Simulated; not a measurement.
# Cd2Bi2, r2SCAN: a self-consistent calculation at fixed positions

Program: an electronic-structure code (development build), plane waves with its own PAW datasets. The cell is a known structure type with other elements put in, then strained and with its atoms displaced. It was generated, and needn't be a real material.

## Input

Lengths are in Å, energies in eV and positions fractional. Keys for the starting density, mixing and convergence are left out.

```yaml
crystal:
  lattice:
    - [4.598043, -0.039075, 0.12515]
    - [-2.332861, 3.981897, -0.143594]
    - [0.178121, -0.13315, 6.652556]
  atoms:
    - { symbol: Cd, position: [0.008016, 0.987824, 0.011563] }
    - { symbol: Cd, position: [0.970954, 0.953593, 0.496919] }
    - { symbol: Bi, position: [0.27785, 0.632745, 0.264855] }
    - { symbol: Bi, position: [0.686678, 0.327996, 0.759649] }
kpoints:
  mp_grid: { grid: [5, 5, 3], shift: [0.5, 0.5, 0.5] }
magnetization:
  spin_polarized: false
scf:
  occupations: { method: cold, width: 0.0127 }
  lower_state_search: "off"
hamiltonian:
  pseudopotentials: { kind: paw }
  xc: r2scan
basis:
  ecutwfc: 500
```

## Result

- Free energy: -41357.7909 eV per cell, -10339.4477 eV per atom (its zero depends on the PAW datasets)
- Energy extrapolated to zero smearing: -41357.7909 eV per cell
- Valence electrons: 70
- k-points at the start of the run: 38
- Spin: not polarised

Electrons near each atom are the smooth valence density's integral over a sphere (radii in Å: Cd 1.40, Bi 1.40). The spheres may overlap, only waves up to 11 Å⁻¹ are summed, and the values aren't ionic charges.

| Atom | Electrons |
|---|---|
| Cd 1 | 18.67 |
| Cd 2 | 18.70 |
| Bi 3 | 12.83 |
| Bi 4 | 12.79 |

Long-wave Fourier components of the smooth valence density, as its integral over the cell times exp(-iG·r), in electrons:

| h k l | d, Å | Re | Im |
|---|---|---|---|
| 0 0 1 | 6.641 | -0.46 | -1.64 |
| 1 -1 0 | 4.000 | 18.6 | -3.55 |
| 0 1 0 | 3.960 | 19.0 | 4.27 |
| 1 0 0 | 3.947 | 25.3 | 1.41 |
| 1 -1 1 | 3.532 | 14.3 | -2.90 |
| 0 1 -1 | 3.462 | -14.0 | -4.68 |
| 1 0 1 | 3.432 | -17.0 | -5.32 |
| 1 0 -1 | 3.354 | 16.9 | 1.15 |
| 0 1 1 | 3.343 | 15.2 | -3.68 |
| 1 -1 -1 | 3.330 | -13.4 | 0.18 |
| 0 0 2 | 3.321 | 11.2 | 1.17 |
| 1 -1 2 | 2.643 | 31.9 | -5.50 |
| 0 1 -2 | 2.596 | 31.1 | 7.84 |
| 1 0 2 | 2.574 | 27.6 | 0.12 |

This state isn't known to be the ground state.
